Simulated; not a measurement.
# BaTiB3, a composed functional: a self-consistent calculation at fixed positions

Program: an electronic-structure code (development build), plane waves with its own PAW datasets. The cell is a known structure type with other elements put in, at an estimated volume. It was generated, and needn't be a real material.

## Input

Lengths are in Å, energies in eV and positions fractional. Keys for the starting density, mixing and convergence are left out.

```yaml
crystal:
  lattice:
    - [-3.96059368, 0.0, 0.0]
    - [0.0, -2.82124862, 2.8309002]
    - [0.0, 2.82124862, 2.8309002]
  atoms:
    - { symbol: Ba, position: [0.0, 0.0, 0.0] }
    - { symbol: Ti, position: [0.5, 0.5143, 0.5143], spin: 1.0 }
    - { symbol: B, position: [0.0, 0.489, 0.489] }
    - { symbol: B, position: [0.5, 0.99223, 0.50443] }
    - { symbol: B, position: [0.5, 0.50443, 0.99223] }
kpoints:
  mp_grid: { grid: [5, 5, 5], shift: [0, 0, 0] }
magnetization:
  spin_polarized: true
scf:
  occupations: { method: fermi_dirac }
hamiltonian:
  pseudopotentials: { kind: paw }
  xc:
    exchange: hjs_pbesol
    correlation: pbesol
    exx: { coeff: 0.195, omega: 0.258 }
basis:
  ecutwfc: 420
```

## Result

- Free energy: -8817.0827 eV per cell, -1763.4165 eV per atom (its zero depends on the PAW datasets)
- Energy extrapolated to zero smearing: -8817.0408 eV per cell
- Valence electrons: 31
- k-points at the start of the run: 27
- Spin: collinear, with every site's spin moment under 0.01 μB

Electrons near each atom are the smooth valence density's integral over a sphere (radii in Å: Ba 1.40, Ti 1.40, B 1.15). The spheres may overlap, only waves up to 11 Å⁻¹ are summed, and the values aren't ionic charges.

| Atom | Electrons |
|---|---|
| Ba 1 | 7.70 |
| Ti 2 | 12.49 |
| B 3 | 2.79 |
| B 4 | 2.80 |
| B 5 | 2.80 |

Long-wave Fourier components of the smooth valence density, as its integral over the cell times exp(-iG·r), in electrons:

| h k l | d, Å | Re | Im |
|---|---|---|---|
| 0 0 1 | 3.997 | -5.50 | 0.83 |
| 0 1 0 | 3.997 | -5.50 | 0.83 |
| 1 0 0 | 3.961 | -5.54 | 0.00 |
| 0 1 1 | 2.831 | 8.82 | -1.16 |
| 0 1 -1 | 2.821 | 8.92 | 0.00 |
| 1 0 1 | 2.813 | 8.85 | -0.82 |
| 1 0 -1 | 2.813 | 8.85 | 0.82 |
| 1 1 0 | 2.813 | 8.85 | -0.82 |
| 1 -1 0 | 2.813 | 8.85 | 0.82 |
| 1 1 1 | 2.303 | -1.67 | 1.18 |
| 1 -1 -1 | 2.303 | -1.67 | -1.18 |
| 1 1 -1 | 2.298 | -1.78 | 0.00 |
| 1 -1 1 | 2.298 | -1.78 | 0.00 |
| 0 0 2 | 1.998 | 6.99 | -0.73 |

This state isn't known to be the ground state.
